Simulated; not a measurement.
# K4H4O4, PBE: a self-consistent calculation at fixed positions

Program: an electronic-structure code (development build), plane waves with its own PAW datasets. The cell matches entry 1538672 of the Crystallography Open Database, at 1.036 times its volume per atom.

## Input

Lengths are in Å, energies in eV and positions fractional. Keys for the starting density, mixing and convergence are left out.

```yaml
crystal:
  lattice:
    - [5.972612, 0.0, 0.0]
    - [0.0, 3.988487, 0.0]
    - [-2.718303, 0.0, 7.324944]
  atoms:
    - { symbol: K, position: [0.764, 0.257, 0.059] }
    - { symbol: K, position: [0.736, 0.757, 0.441] }
    - { symbol: K, position: [0.236, 0.743, 0.941] }
    - { symbol: K, position: [0.264, 0.243, 0.559] }
    - { symbol: H, position: [0.306, 0.139, 0.237] }
    - { symbol: H, position: [0.194, 0.639, 0.263] }
    - { symbol: H, position: [0.694, 0.861, 0.763] }
    - { symbol: H, position: [0.806, 0.361, 0.737] }
    - { symbol: O, position: [0.445, 0.264, 0.211] }
    - { symbol: O, position: [0.055, 0.764, 0.289] }
    - { symbol: O, position: [0.555, 0.736, 0.789] }
    - { symbol: O, position: [0.945, 0.236, 0.711] }
kpoints:
  mp_grid: { grid: [3, 5, 3], shift: [0.0, 0.5, 0.0] }
magnetization:
  spin_polarized: false
scf:
  occupations: { method: fermi_dirac }
  lower_state_search: "off"
hamiltonian:
  pseudopotentials: { kind: paw }
  xc: pbe
basis:
  ecutwfc: 420
```

## Result

- Free energy: -8489.9130 eV per cell, -707.4927 eV per atom (its zero depends on the PAW datasets)
- Energy extrapolated to zero smearing: -8489.9130 eV per cell
- Valence electrons: 64
- k-points at the start of the run: 15
- Spin: not polarised

Electrons near each atom are the smooth valence density's integral over a sphere (radii in Å: K 1.40, H 0.66, O 0.95). The spheres may overlap, only waves up to 11 Å⁻¹ are summed, and the values aren't ionic charges.

| Atom | Electrons |
|---|---|
| K 1 | 7.88 |
| K 2 | 7.88 |
| K 3 | 7.88 |
| K 4 | 7.88 |
| H 5 | 0.89 |
| H 6 | 0.89 |
| H 7 | 0.89 |
| H 8 | 0.89 |
| O 9 | 5.71 |
| O 10 | 5.71 |
| O 11 | 5.71 |
| O 12 | 5.71 |

Long-wave Fourier components of the smooth valence density, as its integral over the cell times exp(-iG·r), in electrons:

| h k l | d, Å | Re | Im |
|---|---|---|---|
| 1 0 -1 | 5.458 | -2.96 | 0.00 |
| 1 0 1 | 3.849 | -3.32 | 0.00 |
| 0 0 2 | 3.663 | -3.02 | 0.00 |
| 0 1 1 | 3.503 | -1.20 | 0.00 |
| 0 1 -1 | 3.503 | -1.20 | 0.00 |
| 1 1 0 | 3.249 | 0.96 | 0.00 |
| 1 -1 0 | 3.249 | 0.96 | 0.00 |
| 1 1 -1 | 3.220 | 0.86 | 0.00 |
| 1 -1 -1 | 3.220 | -0.86 | 0.00 |
| 2 0 0 | 2.800 | -6.70 | 0.00 |
| 1 1 1 | 2.770 | 31.5 | 0.00 |
| 1 -1 1 | 2.770 | -31.5 | 0.00 |
| 2 0 -2 | 2.729 | -31.5 | 0.00 |
| 1 1 -2 | 2.718 | -0.40 | 0.00 |

This state isn't known to be the ground state.
